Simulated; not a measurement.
# Zr4Re8, BLYP: a self-consistent calculation at fixed positions

Program: an electronic-structure code (development build), plane waves with its own PAW datasets. The cell matches entry 1539258 of the Crystallography Open Database, at 0.985 times its volume per atom.

## Input

Lengths are in Å, energies in eV and positions fractional. Keys for the starting density, mixing and convergence are left out.

```yaml
crystal:
  lattice:
    - [5.234949, 0.0, 0.0]
    - [-2.617475, 4.533599, 0.0]
    - [0.0, 0.0, 8.55045]
  atoms:
    - { symbol: Zr, position: [0.3333, 0.6667, 0.058] }
    - { symbol: Zr, position: [0.6666, 0.3333, 0.558] }
    - { symbol: Zr, position: [0.3333, 0.6667, 0.442] }
    - { symbol: Zr, position: [0.6667, 0.3334, 0.942] }
    - { symbol: Re, position: [0.833, 0.666, 0.25] }
    - { symbol: Re, position: [0.167, 0.833, 0.75] }
    - { symbol: Re, position: [0.334, 0.167, 0.25] }
    - { symbol: Re, position: [0.167, 0.334, 0.75] }
    - { symbol: Re, position: [0.833, 0.167, 0.25] }
    - { symbol: Re, position: [0.666, 0.833, 0.75] }
    - { symbol: Re, position: [0.0, 0.0, 0.0] }
    - { symbol: Re, position: [0.0, 0.0, 0.5] }
kpoints:
  mp_grid: { grid: [4, 4, 2], shift: [0.0, 0.0, 0.0] }
magnetization:
  spin_polarized: false
scf:
  occupations: { method: fermi_dirac }
  lower_state_search: "off"
hamiltonian:
  pseudopotentials: { kind: paw }
  xc: blyp
basis:
  ecutwfc: 420
```

## Result

- Free energy: -103930.1952 eV per cell, -8660.8496 eV per atom (its zero depends on the PAW datasets)
- Energy extrapolated to zero smearing: -103930.0041 eV per cell
- Valence electrons: 168
- k-points at the start of the run: 14
- Spin: not polarised

Electrons near each atom are the smooth valence density's integral over a sphere (radii in Å: Zr 1.40, Re 1.40). The spheres may overlap, only waves up to 11 Å⁻¹ are summed, and the values aren't ionic charges.

| Atom | Electrons |
|---|---|
| Zr 1 | 10.12 |
| Zr 2 | 10.12 |
| Zr 3 | 10.12 |
| Zr 4 | 10.12 |
| Re 5 | 14.05 |
| Re 6 | 14.05 |
| Re 7 | 14.05 |
| Re 8 | 14.05 |
| Re 9 | 14.05 |
| Re 10 | 14.05 |
| Re 11 | 14.06 |
| Re 12 | 14.06 |

Long-wave Fourier components of the smooth valence density, as its integral over the cell times exp(-iG·r), in electrons:

| h k l | d, Å | Re | Im |
|---|---|---|---|
| 1 -1 0 | 4.534 | 16.9 | -0.01 |
| 0 1 0 | 4.534 | 16.9 | 0.00 |
| 1 0 0 | 4.534 | 16.9 | 0.00 |
| 0 0 2 | 4.275 | -19.5 | 0.00 |
| 1 -1 1 | 4.005 | -8.73 | 0.00 |
| 1 -1 -1 | 4.005 | 8.73 | 0.00 |
| 0 1 1 | 4.005 | -8.73 | 0.00 |
| 0 1 -1 | 4.005 | 8.72 | 0.00 |
| 1 0 1 | 4.005 | 8.73 | 0.00 |
| 1 0 -1 | 4.005 | -8.72 | 0.00 |
| 1 -1 2 | 3.110 | -0.44 | 0.00 |
| 1 -1 -2 | 3.110 | -0.44 | 0.00 |
| 0 1 2 | 3.110 | -0.44 | 0.00 |
| 0 1 -2 | 3.110 | -0.43 | 0.00 |

This state isn't known to be the ground state.
